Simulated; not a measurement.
# Br4, HSE06 with spin-orbit coupling: a self-consistent calculation at fixed positions

Program: an electronic-structure code (development build), plane waves with its own PAW datasets. The cell is a known structure type with other elements put in, at an estimated volume. It was generated, and needn't be a real material.

## Input

Lengths are in Å, energies in eV and positions fractional. Keys for the starting density, mixing and convergence are left out.

```yaml
crystal:
  lattice:
    - [1.835961, 3.179977, 0.0]
    - [-1.835961, 3.179977, 0.0]
    - [0.0, 0.0, 11.799588]
  atoms:
    - { symbol: Br, position: [0.0, 0.0, 0.0] }
    - { symbol: Br, position: [0.0, 0.0, 0.5] }
    - { symbol: Br, position: [0.3333, 0.3334, 0.25] }
    - { symbol: Br, position: [0.6666, 0.6667, 0.75] }
kpoints:
  mp_grid: { grid: [3, 3, 1], shift: [0, 0, 0] }
magnetization:
  noncollinear: true
  spin_orbit: true
scf:
  occupations: { method: fermi_dirac }
hamiltonian:
  pseudopotentials: { kind: paw_fr }
  xc: hse06
basis:
  ecutwfc: 420
```

## Result

The hybrid ran on the mesh above. Its free energy and density were then corrected to a 6×6×2 mesh, by adding the change that a PBE run showed between the two meshes.

- Free energy: -11132.5383 eV per cell, -2783.1346 eV per atom (its zero depends on the PAW datasets)
- Valence electrons: 28
- k-points at the start of the run: 4
- Spin: spinor wavefunctions, with every site's spin moment under 0.01 μB

Electrons near each atom are the smooth valence density's integral over a sphere (radii in Å: Br 1.40). The spheres may overlap, only waves up to 11 Å⁻¹ are summed, and the values aren't ionic charges.

| Atom | Electrons |
|---|---|
| Br 1 | 5.69 |
| Br 2 | 5.69 |
| Br 3 | 5.70 |
| Br 4 | 5.70 |

Long-wave Fourier components of the smooth valence density, as its integral over the cell times exp(-iG·r), in electrons:

| h k l | d, Å | Re | Im |
|---|---|---|---|
| 0 1 0 | 3.180 | 3.03 | 0.00 |
| 1 0 0 | 3.180 | 3.03 | 0.00 |
| 1 1 0 | 3.180 | 3.03 | 0.00 |
| 0 1 1 | 3.070 | -4.96 | 0.00 |
| 0 1 -1 | 3.070 | 4.96 | 0.00 |
| 1 0 1 | 3.070 | -4.96 | 0.00 |
| 1 0 -1 | 3.070 | 4.96 | 0.00 |
| 1 1 1 | 3.070 | 4.97 | 0.00 |
| 1 1 -1 | 3.070 | -4.97 | 0.00 |
| 0 0 4 | 2.950 | 10.6 | 0.00 |
| 0 1 2 | 2.799 | 7.15 | 0.00 |
| 0 1 -2 | 2.799 | 7.15 | 0.00 |
| 1 0 2 | 2.799 | 7.15 | 0.00 |
| 1 0 -2 | 2.799 | 7.15 | 0.00 |

A later search on this cell and these settings reached a lower state, so the state above isn't the ground state.
